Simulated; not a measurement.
# SnIr4, a composed functional: a self-consistent calculation at fixed positions

Program: an electronic-structure code (development build), plane waves with its own PAW datasets. The system is an isolated atom, molecule or cluster in a periodic box.

## Input

Lengths are in Å, energies in eV and positions fractional. Keys for the starting density, mixing and convergence are left out.

```yaml
crystal:
  lattice:
    - [9.227081, 0.0, 0.0]
    - [0.0, 11.641905, 0.0]
    - [0.0, 0.0, 10.599401]
  atoms:
    - { symbol: Sn, position: [0.406945384, 0.519718758, 0.516475705] }
    - { symbol: Ir, position: [0.593054616, 0.67746533, 0.6201385], spin: 1 }
    - { symbol: Ir, position: [0.540623243, 0.664740378, 0.354257579], spin: 1 }
    - { symbol: Ir, position: [0.518822854, 0.335339589, 0.645742421], spin: 1 }
    - { symbol: Ir, position: [0.469841426, 0.32253467, 0.38014012], spin: 1 }
kpoints:
  mp_grid: { grid: [1, 1, 1], shift: [0.0, 0.0, 0.0] }
magnetization:
  spin_polarized: true
scf:
  occupations: { method: fermi_dirac }
hamiltonian:
  pseudopotentials: { kind: paw }
  xc: { exchange: slater, correlation: lyp }
basis:
  ecutwfc: 420
```

## Result

- Free energy: -52030.1802 eV per cell, -10406.0360 eV per atom (its zero depends on the PAW datasets)
- Energy extrapolated to zero smearing: -52029.9010 eV per cell
- Valence electrons: 82
- k-points at the start of the run: 1
- Spin: collinear
- Total spin moment of the cell: about 7.6 μB

Electrons near each atom are the smooth valence density's integral over a sphere (radii in Å: Sn 1.40, Ir 1.40). The spheres may overlap, only waves up to 11 Å⁻¹ are summed, and the values aren't ionic charges. The spin moments are the program's own, from other spheres that don't overlap.

| Atom | Electrons | Spin moment, μB |
|---|---|---|
| Sn 1 | 12.21 | 0.03 |
| Ir 2 | 15.40 | 1.54 |
| Ir 3 | 15.42 | 1.49 |
| Ir 4 | 15.40 | 1.54 |
| Ir 5 | 15.39 | 1.57 |

Long-wave Fourier components of the smooth valence density, as its integral over the cell times exp(-iG·r), in electrons:

| h k l | d, Å | Re | Im |
|---|---|---|---|
| 0 1 0 | 11.642 | -44.3 | 1.64 |
| 0 0 1 | 10.599 | -56.7 | 1.37 |
| 1 0 0 | 9.227 | -71.0 | 4.52 |
| 0 1 1 | 7.838 | 34.2 | -2.82 |
| 0 1 -1 | 7.838 | 30.3 | -0.23 |
| 1 1 0 | 7.231 | 26.9 | 2.43 |
| 1 -1 0 | 7.231 | 49.0 | 0.35 |
| 1 0 1 | 6.960 | 43.5 | -0.65 |
| 1 0 -1 | 6.960 | 54.0 | -0.88 |
| 1 1 1 | 5.973 | -21.2 | -2.35 |
| 1 1 -1 | 5.973 | -18.7 | -4.38 |
| 1 -1 1 | 5.973 | -29.8 | -2.52 |
| 1 -1 -1 | 5.973 | -39.5 | -2.62 |
| 0 2 0 | 5.821 | -20.0 | -2.82 |

This state isn't known to be the ground state.
